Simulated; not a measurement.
# Zn2C2O6, r2SCAN: a self-consistent calculation at fixed positions

Program: an electronic-structure code (development build), plane waves with its own PAW datasets. The cell matches entry 9000099 of the Crystallography Open Database, at 0.997 times its volume per atom.

## Input

Lengths are in Å, energies in eV and positions fractional. Keys for the starting density, mixing and convergence are left out.

```yaml
crystal:
  lattice:
    - [4.647922, 0.0, 0.0]
    - [-2.323961, 4.025226, 0.0]
    - [-2.323961, 1.341742, 5.003079]
  atoms:
    - { symbol: Zn, position: [0.0, 0.0, 0.0] }
    - { symbol: Zn, position: [0.5, 0.5, 0.5] }
    - { symbol: C, position: [0.25, 0.75, 0.75] }
    - { symbol: C, position: [0.75, 0.25, 0.25] }
    - { symbol: O, position: [0.5264, 0.75, 0.75] }
    - { symbol: O, position: [0.25, 0.0264, 0.75] }
    - { symbol: O, position: [0.9736, 0.4736, 0.75] }
    - { symbol: O, position: [0.4736, 0.25, 0.25] }
    - { symbol: O, position: [0.75, 0.9736, 0.25] }
    - { symbol: O, position: [0.0264, 0.5264, 0.25] }
kpoints:
  mp_grid: { grid: [5, 5, 4], shift: [0.5, 0.5, 0.0] }
magnetization:
  spin_polarized: false
scf:
  occupations: { method: cold, width: 0.0868 }
  lower_state_search: "off"
hamiltonian:
  pseudopotentials: { kind: paw }
  xc: r2scan
basis:
  ecutwfc: 500
```

## Result

- Free energy: -10566.3146 eV per cell, -1056.6315 eV per atom (its zero depends on the PAW datasets)
- Energy extrapolated to zero smearing: -10566.3146 eV per cell
- Valence electrons: 68
- k-points at the start of the run: 33
- Spin: not polarised

Electrons near each atom are the smooth valence density's integral over a sphere (radii in Å: Zn 1.40, C 1.06, O 0.95). The spheres may overlap, only waves up to 11 Å⁻¹ are summed, and the values aren't ionic charges.

| Atom | Electrons |
|---|---|
| Zn 1 | 11.40 |
| Zn 2 | 11.40 |
| C 3 | 5.94 |
| C 4 | 5.94 |
| O 5 | 6.02 |
| O 6 | 6.02 |
| O 7 | 6.02 |
| O 8 | 6.02 |
| O 9 | 6.02 |
| O 10 | 6.02 |

Long-wave Fourier components of the smooth valence density, as its integral over the cell times exp(-iG·r), in electrons:

| h k l | d, Å | Re | Im |
|---|---|---|---|
| 0 1 1 | 3.547 | 6.94 | 0.00 |
| 1 0 -1 | 3.547 | 6.94 | 0.00 |
| 1 -1 0 | 3.547 | 6.94 | 0.00 |
| 0 1 -1 | 2.745 | 25.2 | 0.00 |
| 1 0 1 | 2.745 | 25.2 | 0.00 |
| 1 -1 -2 | 2.745 | 25.2 | 0.00 |
| 0 0 2 | 2.502 | -11.5 | 0.00 |
| 1 1 0 | 2.324 | 7.93 | 0.00 |
| 1 -2 -1 | 2.324 | 7.93 | 0.00 |
| 2 -1 -1 | 2.324 | 7.93 | 0.00 |
| 1 1 1 | 2.108 | 15.0 | 0.00 |
| 1 1 -1 | 2.108 | -15.0 | 0.00 |
| 1 -2 0 | 2.108 | 15.0 | 0.00 |
| 1 -2 -2 | 2.108 | -15.0 | 0.00 |

This state isn't known to be the ground state.
